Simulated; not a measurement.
# TiF6Rb2, r2SCAN: a self-consistent calculation at fixed positions

Program: an electronic-structure code (development build), plane waves with its own PAW datasets. The cell is a known structure type with other elements put in, at an estimated volume. It was generated, and needn't be a real material.

## Input

Lengths are in Å, energies in eV and positions fractional. Keys for the starting density, mixing and convergence are left out.

```yaml
crystal:
  lattice:
    - [2.987984, 5.175337, 0.0]
    - [-2.987984, 5.175337, 0.0]
    - [0.0, 0.0, 4.725533]
  atoms:
    - { symbol: Ti, position: [0.0, 0.0, 0.0] }
    - { symbol: F, position: [0.156, 0.688, 0.202] }
    - { symbol: F, position: [0.156, 0.156, 0.202] }
    - { symbol: F, position: [0.688, 0.156, 0.202] }
    - { symbol: F, position: [0.844, 0.312, 0.798] }
    - { symbol: F, position: [0.312, 0.844, 0.798] }
    - { symbol: F, position: [0.844, 0.844, 0.798] }
    - { symbol: Rb, position: [0.33333, 0.33334, 0.669] }
    - { symbol: Rb, position: [0.66667, 0.66666, 0.331] }
kpoints:
  mp_grid: { grid: [4, 4, 4], shift: [0.0, 0.0, 0.0] }
magnetization:
  spin_polarized: false
scf:
  occupations: { method: gaussian, width: 0.0875 }
  lower_state_search: "off"
hamiltonian:
  pseudopotentials: { kind: paw }
  xc: r2scan
basis:
  ecutwfc: 500
```

## Result

- Free energy: -13933.1333 eV per cell, -1548.1259 eV per atom (its zero depends on the PAW datasets)
- Energy extrapolated to zero smearing: -13933.1333 eV per cell
- Valence electrons: 72
- k-points at the start of the run: 13
- Spin: not polarised

Electrons near each atom are the smooth valence density's integral over a sphere (radii in Å: Ti 1.40, F 0.96, Rb 1.40). The spheres may overlap, only waves up to 11 Å⁻¹ are summed, and the values aren't ionic charges.

| Atom | Electrons |
|---|---|
| Ti 1 | 12.35 |
| F 2 | 6.75 |
| F 3 | 6.75 |
| F 4 | 6.75 |
| F 5 | 6.75 |
| F 6 | 6.75 |
| F 7 | 6.75 |
| Rb 8 | 7.45 |
| Rb 9 | 7.45 |

Long-wave Fourier components of the smooth valence density, as its integral over the cell times exp(-iG·r), in electrons:

| h k l | d, Å | Re | Im |
|---|---|---|---|
| 0 1 0 | 5.175 | 12.5 | 0.00 |
| 1 0 0 | 5.175 | 12.5 | 0.00 |
| 1 1 0 | 5.175 | 12.5 | 0.00 |
| 0 0 1 | 4.726 | 14.5 | 0.00 |
| 0 1 1 | 3.490 | 12.0 | 0.00 |
| 0 1 -1 | 3.490 | 13.6 | 0.00 |
| 1 0 1 | 3.490 | 12.0 | 0.00 |
| 1 0 -1 | 3.490 | 13.6 | 0.00 |
| 1 1 1 | 3.490 | 13.6 | 0.00 |
| 1 1 -1 | 3.490 | 12.0 | 0.00 |
| 1 2 0 | 2.988 | 4.73 | 0.00 |
| 1 -1 0 | 2.988 | 4.73 | 0.00 |
| 2 1 0 | 2.988 | 4.73 | 0.00 |
| 0 2 0 | 2.588 | -12.0 | 0.00 |

This state isn't known to be the ground state.
